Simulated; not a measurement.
# Ba2Mn2Mo2F2, PBE: a self-consistent calculation at fixed positions

Program: an electronic-structure code (development build), plane waves with its own PAW datasets. The cell is a known structure type with other elements put in, at an estimated volume. It was generated, and needn't be a real material.

## Input

Lengths are in Å, energies in eV and positions fractional. Keys for the starting density, mixing and convergence are left out.

```yaml
crystal:
  lattice:
    - [4.146642, 0.0, 0.0]
    - [0.0, 4.146642, 0.0]
    - [0.0, 0.0, 9.429801]
  atoms:
    - { symbol: Ba, position: [0.25, 0.25, 0.33343] }
    - { symbol: Ba, position: [0.75, 0.75, 0.66657] }
    - { symbol: Mn, position: [0.25, 0.75, 0.0] }
    - { symbol: Mn, position: [0.75, 0.25, 0.0] }
    - { symbol: Mo, position: [0.75, 0.75, 0.1444] }
    - { symbol: Mo, position: [0.25, 0.25, 0.8556] }
    - { symbol: F, position: [0.25, 0.75, 0.5] }
    - { symbol: F, position: [0.75, 0.25, 0.5] }
kpoints:
  mp_grid: { grid: [4, 4, 2], shift: [0.5, 0.5, 0.0] }
magnetization:
  spin_polarized: false
scf:
  occupations: { method: fermi_dirac }
  lower_state_search: "off"
hamiltonian:
  pseudopotentials: { kind: paw }
  xc: pbe
basis:
  ecutwfc: 420
```

## Result

- Free energy: -31226.0714 eV per cell, -3903.2589 eV per atom (its zero depends on the PAW datasets)
- Energy extrapolated to zero smearing: -31225.9543 eV per cell
- Valence electrons: 92
- k-points at the start of the run: 6
- Spin: not polarised

Electrons near each atom are the smooth valence density's integral over a sphere (radii in Å: Ba 1.40, Mn 1.40, Mo 1.40, F 0.96). The spheres may overlap, only waves up to 11 Å⁻¹ are summed, and the values aren't ionic charges.

| Atom | Electrons |
|---|---|
| Ba 1 | 7.43 |
| Ba 2 | 7.43 |
| Mn 3 | 14.73 |
| Mn 4 | 14.73 |
| Mo 5 | 12.72 |
| Mo 6 | 12.72 |
| F 7 | 6.71 |
| F 8 | 6.71 |

Long-wave Fourier components of the smooth valence density, as its integral over the cell times exp(-iG·r), in electrons:

| h k l | d, Å | Re | Im |
|---|---|---|---|
| 0 0 1 | 9.430 | 22.5 | 0.00 |
| 0 0 2 | 4.715 | 27.2 | 0.00 |
| 0 1 1 | 3.796 | 6.27 | 0.00 |
| 0 1 -1 | 3.796 | -6.27 | 0.00 |
| 1 0 1 | 3.796 | 6.27 | 0.00 |
| 1 0 -1 | 3.796 | -6.27 | 0.00 |
| 0 0 3 | 3.143 | 2.48 | 0.00 |
| 0 1 2 | 3.114 | 22.0 | 0.00 |
| 0 1 -2 | 3.114 | -22.0 | 0.00 |
| 1 0 2 | 3.114 | 22.0 | 0.00 |
| 1 0 -2 | 3.114 | -22.0 | 0.00 |
| 1 1 0 | 2.932 | 9.83 | 0.00 |
| 1 -1 0 | 2.932 | -9.83 | 0.00 |
| 1 1 1 | 2.800 | 3.37 | 0.00 |

This state isn't known to be the ground state.
